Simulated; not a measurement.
# Tm2In2Ni8, PBE +U: a self-consistent calculation at fixed positions

Program: an electronic-structure code (development build), plane waves with its own PAW datasets. The cell matches entry 7222521 of the Crystallography Open Database, at 0.981 times its volume per atom.

## Input

Lengths are in Å, energies in eV and positions fractional. Keys for the starting density, mixing and convergence are left out.

```yaml
crystal:
  lattice:
    - [3.47523448, 6.95046897, 3.47523448]
    - [3.47523448, 0.0, 3.47523448]
    - [-3.47523448, 0.0, 3.47523448]
  atoms:
    - { symbol: Tm, position: [0.25, 0.75, 0.5], spin: 2.0 }
    - { symbol: Tm, position: [0.75, 0.75, 0.0], spin: 2.0 }
    - { symbol: In, position: [0.0, 0.0, 0.0], spin: 0.0 }
    - { symbol: In, position: [0.5, 0.0, 0.5], spin: 0.0 }
    - { symbol: Ni, position: [0.37437, 0.37437, 0.0], spin: 2.0 }
    - { symbol: Ni, position: [0.87437, 0.37437, 0.5], spin: 2.0 }
    - { symbol: Ni, position: [0.12563, 0.37437, 0.75126], spin: 2.0 }
    - { symbol: Ni, position: [0.62563, 0.37437, 0.25126], spin: 2.0 }
    - { symbol: Ni, position: [0.12563, 0.37437, 0.24874], spin: 2.0 }
    - { symbol: Ni, position: [0.62563, 0.37437, 0.74874], spin: 2.0 }
    - { symbol: Ni, position: [0.37437, 0.87689, 0.0], spin: 2.0 }
    - { symbol: Ni, position: [0.87437, 0.87689, 0.5], spin: 2.0 }
kpoints:
  mp_grid: { grid: [3, 5, 4], shift: [0.0, 0.5, 0.5] }
magnetization:
  spin_polarized: true
scf:
  occupations: { method: fermi_dirac }
hamiltonian:
  pseudopotentials: { kind: paw }
  xc: pbe
  hubbard:
    projectors: all-electron-ortho-atomic
    sites:
      - { species: Ni, l: d, u_eff: 3.77 }
      - { species: Tm, l: f, u_eff: 4.94 }
basis:
  ecutwfc: 420
```

## Result

- Free energy: -83724.6246 eV per cell, -6977.0521 eV per atom (its zero depends on the PAW datasets)
- Energy extrapolated to zero smearing: -83724.4595 eV per cell
- Valence electrons: 216
- k-points at the start of the run: 30 (the crystal's symmetry wasn't imposed)
- Spin: collinear

Electrons near each atom are the smooth valence density's integral over a sphere (radii in Å: Tm 1.40, In 1.40, Ni 1.38). The spheres may overlap, only waves up to 11 Å⁻¹ are summed, and the values aren't ionic charges. The spin moments are the program's own, from other spheres that don't overlap.

| Atom | Electrons | Spin moment, μB |
|---|---|---|
| Tm 1 | 20.86 | 1.74 |
| Tm 2 | 20.86 | 1.74 |
| In 3 | 11.45 | -0.01 |
| In 4 | 11.45 | -0.01 |
| Ni 5 | 17.96 | 0.15 |
| Ni 6 | 17.96 | 0.15 |
| Ni 7 | 17.96 | 0.17 |
| Ni 8 | 17.96 | 0.17 |
| Ni 9 | 17.96 | 0.17 |
| Ni 10 | 17.96 | 0.17 |
| Ni 11 | 17.96 | 0.14 |
| Ni 12 | 17.96 | 0.15 |

Long-wave Fourier components of the smooth valence density, as its integral over the cell times exp(-iG·r), in electrons:

| h k l | d, Å | Re | Im |
|---|---|---|---|
| 1 0 -1 | 4.013 | -24.2 | -7.71 |
| 2 1 0 | 4.013 | -24.2 | 7.70 |
| 0 1 0 | 4.013 | -24.2 | -7.70 |
| 1 0 1 | 4.013 | -24.2 | -7.71 |
| 2 0 0 | 3.475 | -17.8 | 0.00 |
| 1 1 1 | 3.475 | -17.8 | 0.00 |
| 1 1 -1 | 3.475 | -17.8 | 0.00 |
| 3 1 -1 | 2.457 | 39.7 | 0.00 |
| 1 -1 -1 | 2.457 | 39.7 | 0.00 |
| 3 1 1 | 2.457 | 39.7 | 0.00 |
| 1 -1 1 | 2.457 | 39.7 | 0.00 |
| 0 0 2 | 2.457 | 39.7 | 0.00 |
| 2 2 0 | 2.457 | 39.7 | 0.00 |
| 2 -1 0 | 2.096 | 41.1 | 54.8 |

This state isn't known to be the ground state. An open f shell has many self-consistent states, and a run often ends in a higher one.
